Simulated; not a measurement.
# CdVO3, HSE06: a self-consistent calculation at fixed positions

Program: an electronic-structure code (development build), plane waves with its own PAW datasets. The cell is a known structure type with other elements put in, at an estimated volume. It was generated, and needn't be a real material.

## Input

Lengths are in Å, energies in eV and positions fractional. Keys for the starting density, mixing and convergence are left out.

```yaml
crystal:
  lattice:
    - [3.6936361, 0.0, 0.0]
    - [0.0, 3.6936361, 0.0]
    - [0.0, 0.0, 3.6936361]
  atoms:
    - { symbol: Cd, position: [0.5, 0.5, 0.5] }
    - { symbol: V, position: [0.0, 0.0, 0.0], spin: 2.0 }
    - { symbol: O, position: [0.5, 0.0, 0.0] }
    - { symbol: O, position: [0.0, 0.5, 0.0] }
    - { symbol: O, position: [0.0, 0.0, 0.5] }
kpoints:
  mp_grid: { grid: [5, 5, 5], shift: [0, 0, 0] }
magnetization:
  spin_polarized: true
scf:
  occupations: { method: fermi_dirac, width: 0.0868 }
hamiltonian:
  pseudopotentials: { kind: paw }
  xc: hse06
basis:
  ecutwfc: 420
```

## Result

- Free energy: -12871.8149 eV per cell, -2574.3630 eV per atom (its zero depends on the PAW datasets)
- Energy extrapolated to zero smearing: -12871.8130 eV per cell
- Valence electrons: 51
- k-points at the start of the run: 10
- Spin: collinear
- Total spin moment of the cell: about 1.0 μB

Electrons near each atom are the smooth valence density's integral over a sphere (radii in Å: Cd 1.40, V 1.40, O 0.95). The spheres may overlap, only waves up to 11 Å⁻¹ are summed, and the values aren't ionic charges. The spin moments are the program's own, from other spheres that don't overlap.

| Atom | Electrons | Spin moment, μB |
|---|---|---|
| Cd 1 | 18.40 | 0.01 |
| V 2 | 14.29 | 0.75 |
| O 3 | 5.84 | 0.00 |
| O 4 | 5.84 | 0.00 |
| O 5 | 5.84 | 0.00 |

Long-wave Fourier components of the smooth valence density, as the integral over the cell of the density times exp(-iG·r), in electrons:

| h k l | d, Å | Re | Im |
|---|---|---|---|
| 0 0 1 | 3.694 | -0.76 | 0.00 |
| 0 1 0 | 3.694 | -0.76 | 0.00 |
| 1 0 0 | 3.694 | -0.76 | 0.00 |
| 0 1 1 | 2.612 | 15.4 | 0.00 |
| 0 1 -1 | 2.612 | 15.3 | 0.00 |
| 1 0 1 | 2.612 | 15.4 | 0.00 |
| 1 0 -1 | 2.612 | 15.3 | 0.00 |
| 1 1 0 | 2.612 | 15.3 | 0.00 |
| 1 -1 0 | 2.612 | 15.4 | 0.00 |
| 1 1 1 | 2.132 | -14.0 | 0.00 |
| 1 1 -1 | 2.132 | -14.1 | 0.00 |
| 1 -1 1 | 2.132 | -14.0 | 0.00 |
| 1 -1 -1 | 2.132 | -14.0 | 0.00 |
| 0 0 2 | 1.847 | 21.7 | 0.00 |

This state isn't known to be the ground state. A hybrid can settle in a wrong state on a partly filled d or f shell, so these values are doubtful.
